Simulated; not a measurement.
# Ga2Pr2S2Ge4Ca2Be4, PBE: a self-consistent calculation at fixed positions

Program: an electronic-structure code (development build), plane waves with its own PAW datasets. The cell is a stack of two films. It was generated, and needn't be a real material.

## Input

Lengths are in Å, energies in eV and positions fractional. Keys for the starting density, mixing and convergence are left out.

```yaml
crystal:
  lattice:
    - [9.697854, 0.324449, -0.063206]
    - [0.132442, 4.108217, 0.00418]
    - [-0.053665, 0.008694, 8.447224]
  atoms:
    - { symbol: Ga, position: [0.999338, 0.431174, 0.387127] }
    - { symbol: Ga, position: [0.087009, 0.93092, 0.18468] }
    - { symbol: Pr, position: [0.312906, 0.42989, 0.290203] }
    - { symbol: Pr, position: [0.765601, 0.929479, 0.274244] }
    - { symbol: S, position: [0.767536, 0.430638, 0.02798] }
    - { symbol: S, position: [0.481006, 0.937003, 0.127836] }
    - { symbol: Ge, position: [0.245114, 0.56543, 0.813655] }
    - { symbol: Ge, position: [0.510778, 0.070086, 0.559195] }
    - { symbol: Ca, position: [0.628184, 0.573576, 0.815861] }
    - { symbol: Ca, position: [0.13108, 0.056218, 0.56085] }
    - { symbol: Be, position: [0.992514, 0.56054, 0.8112] }
    - { symbol: Be, position: [0.770057, 0.071911, 0.559668] }
    - { symbol: Ge, position: [0.881447, 0.06193, 0.807733] }
    - { symbol: Ge, position: [0.876166, 0.558059, 0.556168] }
    - { symbol: Be, position: [0.384431, 0.069593, 0.81478] }
    - { symbol: Be, position: [0.378674, 0.563446, 0.558122] }
kpoints:
  mp_grid: { grid: [2, 5, 2], shift: [0.0, 0.0, 0.0] }
magnetization:
  spin_polarized: false
scf:
  occupations: { method: gaussian, width: 0.0127 }
  lower_state_search: "off"
hamiltonian:
  pseudopotentials: { kind: paw }
  xc: pbe
basis:
  ecutwfc: 420
```

## Result

- Free energy: -44421.7695 eV per cell, -2776.3606 eV per atom (its zero depends on the PAW datasets)
- Energy extrapolated to zero smearing: -44421.7678 eV per cell
- Valence electrons: 148
- k-points at the start of the run: 12
- Spin: not polarised

Electrons near each atom are the smooth valence density's integral over a sphere (radii in Å: Ga 1.40, Pr 1.40, S 1.32, Ge 1.40, Ca 1.40, Be 1.31). The spheres may overlap, only waves up to 11 Å⁻¹ are summed, and the values aren't ionic charges.

| Atom | Electrons |
|---|---|
| Ga 1 | 12.80 |
| Ga 2 | 11.82 |
| Pr 3 | 10.47 |
| Pr 4 | 10.46 |
| S 5 | 5.42 |
| S 6 | 5.21 |
| Ge 7 | 12.85 |
| Ge 8 | 12.91 |
| Ca 9 | 8.68 |
| Ca 10 | 8.65 |
| Be 11 | 1.80 |
| Be 12 | 2.11 |
| Ge 13 | 12.97 |
| Ge 14 | 13.67 |
| Be 15 | 1.57 |
| Be 16 | 1.91 |

Long-wave Fourier components of the smooth valence density, as its integral over the cell times exp(-iG·r), in electrons:

| h k l | d, Å | Re | Im |
|---|---|---|---|
| 1 0 0 | 9.682 | 20.5 | 4.56 |
| 0 0 1 | 8.447 | -21.5 | 3.47 |
| 1 0 -1 | 6.406 | -0.46 | 5.38 |
| 1 0 1 | 6.324 | -13.5 | -6.91 |
| 2 0 0 | 4.841 | 1.32 | 9.47 |
| 2 0 -1 | 4.224 | -11.4 | -1.25 |
| 0 0 2 | 4.223 | -15.6 | 4.71 |
| 2 0 1 | 4.177 | -23.7 | -12.0 |
| 0 1 0 | 4.101 | 0.03 | -0.05 |
| 1 0 -2 | 3.890 | -4.85 | 0.22 |
| 1 1 0 | 3.869 | -5.13 | 7.26 |
| 1 0 2 | 3.853 | -4.53 | 16.5 |
| 0 1 1 | 3.693 | 2.72 | 1.64 |
| 1 -1 0 | 3.691 | -3.44 | 5.86 |

This state isn't known to be the ground state.
